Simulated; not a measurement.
# Ni8B2Nd2, PBE: a self-consistent calculation at fixed positions

Program: an electronic-structure code (development build), plane waves with its own PAW datasets. The cell is strained, with displaced atoms. It was generated, and needn't be a real material.

## Input

Lengths are in Å, energies in eV and positions fractional. Keys for the starting density, mixing and convergence are left out.

```yaml
crystal:
  lattice:
    - [5.185437, -0.050771, -0.088517]
    - [-2.636688, 4.521665, 0.183153]
    - [-0.121832, 0.220744, 6.778741]
  atoms:
    - { symbol: Ni, position: [0.332968, 0.678444, 0.991419] }
    - { symbol: Ni, position: [0.671553, 0.334424, 0.996019] }
    - { symbol: B, position: [0.334427, 0.666672, 0.496458] }
    - { symbol: B, position: [0.669169, 0.334623, 0.505512] }
    - { symbol: Nd, position: [0.012776, 0.993871, 0.498546] }
    - { symbol: Nd, position: [0.978172, 0.985517, 0.013734] }
    - { symbol: Ni, position: [0.514351, 0.010366, 0.278285] }
    - { symbol: Ni, position: [0.516997, 0.52091, 0.295526] }
    - { symbol: Ni, position: [0.003454, 0.508333, 0.265702] }
    - { symbol: Ni, position: [0.994497, 0.487694, 0.742584] }
    - { symbol: Ni, position: [0.47361, 0.478748, 0.72622] }
    - { symbol: Ni, position: [0.48869, 0.981299, 0.718499] }
kpoints:
  mp_grid: { grid: [4, 4, 3], shift: [0.5, 0.5, 0.5] }
magnetization:
  spin_polarized: false
scf:
  occupations: { method: fermi_dirac }
  lower_state_search: "off"
hamiltonian:
  pseudopotentials: { kind: paw }
  xc: pbe
basis:
  ecutwfc: 420
```

## Result

- Free energy: -61692.5244 eV per cell, -5141.0437 eV per atom (its zero depends on the PAW datasets)
- Energy extrapolated to zero smearing: -61691.8737 eV per cell
- Valence electrons: 178
- k-points at the start of the run: 24
- Spin: not polarised

Electrons near each atom are the smooth valence density's integral over a sphere (radii in Å: Ni 1.38, B 1.15, Nd 1.40). The spheres may overlap, only waves up to 11 Å⁻¹ are summed, and the values aren't ionic charges.

| Atom | Electrons |
|---|---|
| Ni 1 | 17.92 |
| Ni 2 | 17.88 |
| B 3 | 2.86 |
| B 4 | 2.84 |
| Nd 5 | 11.62 |
| Nd 6 | 11.59 |
| Ni 7 | 17.96 |
| Ni 8 | 18.00 |
| Ni 9 | 17.94 |
| Ni 10 | 18.00 |
| Ni 11 | 17.93 |
| Ni 12 | 18.03 |

Long-wave Fourier components of the smooth valence density, as the integral over the cell of the density times exp(-iG·r), in electrons:

| h k l | d, Å | Re | Im |
|---|---|---|---|
| 0 0 1 | 6.766 | 12.6 | 0.74 |
| 1 -1 0 | 4.523 | -31.5 | 1.08 |
| 0 1 0 | 4.489 | -29.0 | 2.26 |
| 1 0 0 | 4.454 | -29.4 | 0.37 |
| 1 -1 -1 | 3.872 | -11.4 | 1.63 |
| 0 1 1 | 3.854 | -6.44 | -1.44 |
| 1 0 1 | 3.723 | 2.87 | 0.28 |
| 1 0 -1 | 3.717 | -8.85 | 3.51 |
| 1 -1 1 | 3.658 | -14.7 | -0.45 |
| 0 1 -1 | 3.637 | -12.1 | 2.42 |
| 0 0 2 | 3.383 | -34.0 | 5.57 |
| 1 -1 -2 | 2.793 | 23.5 | -2.91 |
| 0 1 2 | 2.787 | 21.6 | -5.73 |
| 1 0 2 | 2.696 | 17.7 | -2.21 |

This state isn't known to be the ground state. Spin polarisation was switched off, and a magnetic state may lie much lower.
